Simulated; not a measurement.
# Er2Si4C4, PBE: a self-consistent calculation at fixed positions

Program: an electronic-structure code (development build), plane waves with its own PAW datasets. The cell is a known structure type with other elements put in, then strained and with its atoms displaced. It was generated, and needn't be a real material.

## Input

Lengths are in Å, energies in eV and positions fractional. Keys for the starting density, mixing and convergence are left out.

```yaml
crystal:
  lattice:
    - [5.788702, 0.021611, 0.04166]
    - [0.021611, 5.875819, 0.055184]
    - [0.027579, 0.036533, 3.813295]
  atoms:
    - { symbol: Er, position: [0.992515, 0.990472, 0.00188] }
    - { symbol: Er, position: [0.510257, 0.4984, 0.999536] }
    - { symbol: Si, position: [0.359295, 0.873689, 0.476947] }
    - { symbol: Si, position: [0.137347, 0.376675, 0.487027] }
    - { symbol: Si, position: [0.620141, 0.146986, 0.50048] }
    - { symbol: Si, position: [0.856253, 0.64374, 0.496547] }
    - { symbol: C, position: [0.163708, 0.663675, 0.493602] }
    - { symbol: C, position: [0.33383, 0.161599, 0.510878] }
    - { symbol: C, position: [0.853295, 0.324492, 0.50618] }
    - { symbol: C, position: [0.661586, 0.841557, 0.509711] }
kpoints:
  mp_grid: { grid: [3, 3, 5], shift: [0.5, 0.0, 0.5] }
magnetization:
  spin_polarized: false
scf:
  occupations: { method: fermi_dirac }
  lower_state_search: "off"
hamiltonian:
  pseudopotentials: { kind: paw }
  xc: pbe
basis:
  ecutwfc: 420
```

## Result

- Free energy: -27714.5447 eV per cell, -2771.4545 eV per atom (its zero depends on the PAW datasets)
- Energy extrapolated to zero smearing: -27714.0874 eV per cell
- Valence electrons: 76
- k-points at the start of the run: 23
- Spin: not polarised

Electrons near each atom are the smooth valence density's integral over a sphere (radii in Å: Er 1.40, Si 1.40, C 1.06). The spheres may overlap, only waves up to 11 Å⁻¹ are summed, and the values aren't ionic charges.

| Atom | Electrons |
|---|---|
| Er 1 | 20.16 |
| Er 2 | 20.19 |
| Si 3 | 5.31 |
| Si 4 | 5.45 |
| Si 5 | 5.29 |
| Si 6 | 5.15 |
| C 7 | 4.41 |
| C 8 | 4.49 |
| C 9 | 4.33 |
| C 10 | 4.40 |

Long-wave Fourier components of the smooth valence density, as its integral over the cell times exp(-iG·r), in electrons:

| h k l | d, Å | Re | Im |
|---|---|---|---|
| 0 1 0 | 5.875 | 0.26 | 0.81 |
| 1 0 0 | 5.788 | 0.07 | 1.73 |
| 1 1 0 | 4.138 | 27.3 | 1.02 |
| 1 -1 0 | 4.108 | 27.5 | -1.36 |
| 0 0 1 | 3.812 | 14.5 | -0.23 |
| 0 1 1 | 3.226 | 0.02 | 0.84 |
| 1 0 1 | 3.205 | -0.48 | 1.63 |
| 0 1 -1 | 3.171 | -0.57 | 0.97 |
| 1 0 -1 | 3.163 | 0.23 | 2.34 |
| 0 2 0 | 2.938 | 23.4 | 1.88 |
| 2 0 0 | 2.894 | 23.8 | -0.37 |
| 1 1 1 | 2.837 | 32.3 | 0.35 |
| 1 -1 -1 | 2.799 | 31.7 | -1.65 |
| 1 -1 1 | 2.790 | 31.7 | -1.39 |

This state isn't known to be the ground state.
